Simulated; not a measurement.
# C2Cl6F6Si2, r2SCAN: a self-consistent calculation at fixed positions

Program: an electronic-structure code (development build), plane waves with its own PAW datasets. The cell is disordered. It was generated, and needn't be a real material.

## Input

Lengths are in Å, energies in eV and positions fractional. Keys for the starting density, mixing and convergence are left out.

```yaml
crystal:
  lattice:
    - [8.621964, -0.264666, -0.968031]
    - [0.323821, 6.012475, -0.764394]
    - [0.363958, -1.004002, 6.783765]
  atoms:
    - { symbol: C, position: [0.667509, 0.407648, 0.025704] }
    - { symbol: C, position: [0.154252, 0.531138, 0.570275] }
    - { symbol: Cl, position: [0.969096, 0.781963, 0.932468] }
    - { symbol: Cl, position: [0.254458, 0.149851, 0.24798] }
    - { symbol: Cl, position: [0.883701, 0.304175, 0.357505] }
    - { symbol: Cl, position: [0.572186, 0.161256, 0.476069] }
    - { symbol: F, position: [0.710518, 0.018133, 0.067268] }
    - { symbol: F, position: [0.298872, 0.801722, 0.4303] }
    - { symbol: Cl, position: [0.248468, 0.479255, 0.96835] }
    - { symbol: Cl, position: [0.821472, 0.788405, 0.329359] }
    - { symbol: Si, position: [0.068995, 0.070282, 0.648739] }
    - { symbol: Si, position: [0.437757, 0.022605, 0.842338] }
    - { symbol: F, position: [0.537842, 0.551842, 0.355562] }
    - { symbol: F, position: [0.951841, 0.361394, 0.995023] }
    - { symbol: F, position: [0.737626, 0.926028, 0.715266] }
    - { symbol: F, position: [0.522148, 0.775411, 0.119413] }
kpoints:
  mp_grid: { grid: [2, 3, 3], shift: [0.5, 0.5, 0.0] }
magnetization:
  spin_polarized: false
scf:
  occupations: { method: fermi_dirac }
  lower_state_search: "off"
hamiltonian:
  pseudopotentials: { kind: paw }
  xc: r2scan
total_charge: 1
basis:
  ecutwfc: 500
```

## Result

- Free energy: -13106.3661 eV per cell, -819.1479 eV per atom (its zero depends on the PAW datasets)
- Energy extrapolated to zero smearing: -13106.0532 eV per cell
- Valence electrons: 99
- k-points at the start of the run: 9
- Spin: not polarised

Electrons near each atom are the smooth valence density's integral over a sphere (radii in Å: C 1.06, Cl 1.28, F 0.96, Si 1.40). The spheres may overlap, only waves up to 11 Å⁻¹ are summed, and the values aren't ionic charges.

| Atom | Electrons |
|---|---|
| C 1 | 2.56 |
| C 2 | 2.66 |
| Cl 3 | 5.80 |
| Cl 4 | 5.86 |
| Cl 5 | 5.82 |
| Cl 6 | 5.76 |
| F 7 | 6.46 |
| F 8 | 6.47 |
| Cl 9 | 5.86 |
| Cl 10 | 5.78 |
| Si 11 | 2.15 |
| Si 12 | 2.11 |
| F 13 | 6.40 |
| F 14 | 6.49 |
| F 15 | 6.46 |
| F 16 | 6.45 |

Long-wave Fourier components of the smooth valence density, as its integral over the cell times exp(-iG·r), in electrons:

| h k l | d, Å | Re | Im |
|---|---|---|---|
| 1 0 0 | 8.665 | -3.01 | 10.4 |
| 0 0 1 | 6.612 | 5.05 | -16.7 |
| 0 1 0 | 5.848 | 5.17 | 5.14 |
| 1 0 -1 | 5.375 | 5.91 | -4.43 |
| 1 0 1 | 5.146 | 7.55 | 14.3 |
| 0 1 -1 | 5.103 | -2.84 | -5.42 |
| 1 1 0 | 4.902 | -4.89 | 3.08 |
| 1 -1 0 | 4.796 | -4.41 | 16.3 |
| 1 1 -1 | 4.507 | 7.17 | 6.15 |
| 2 0 0 | 4.333 | -4.85 | 0.63 |
| 1 -1 1 | 4.295 | -0.14 | 6.37 |
| 0 1 1 | 3.898 | -2.25 | 2.15 |
| 2 0 -1 | 3.701 | 0.27 | 1.61 |
| 1 -1 -1 | 3.569 | 0.81 | 11.5 |

This state isn't known to be the ground state.
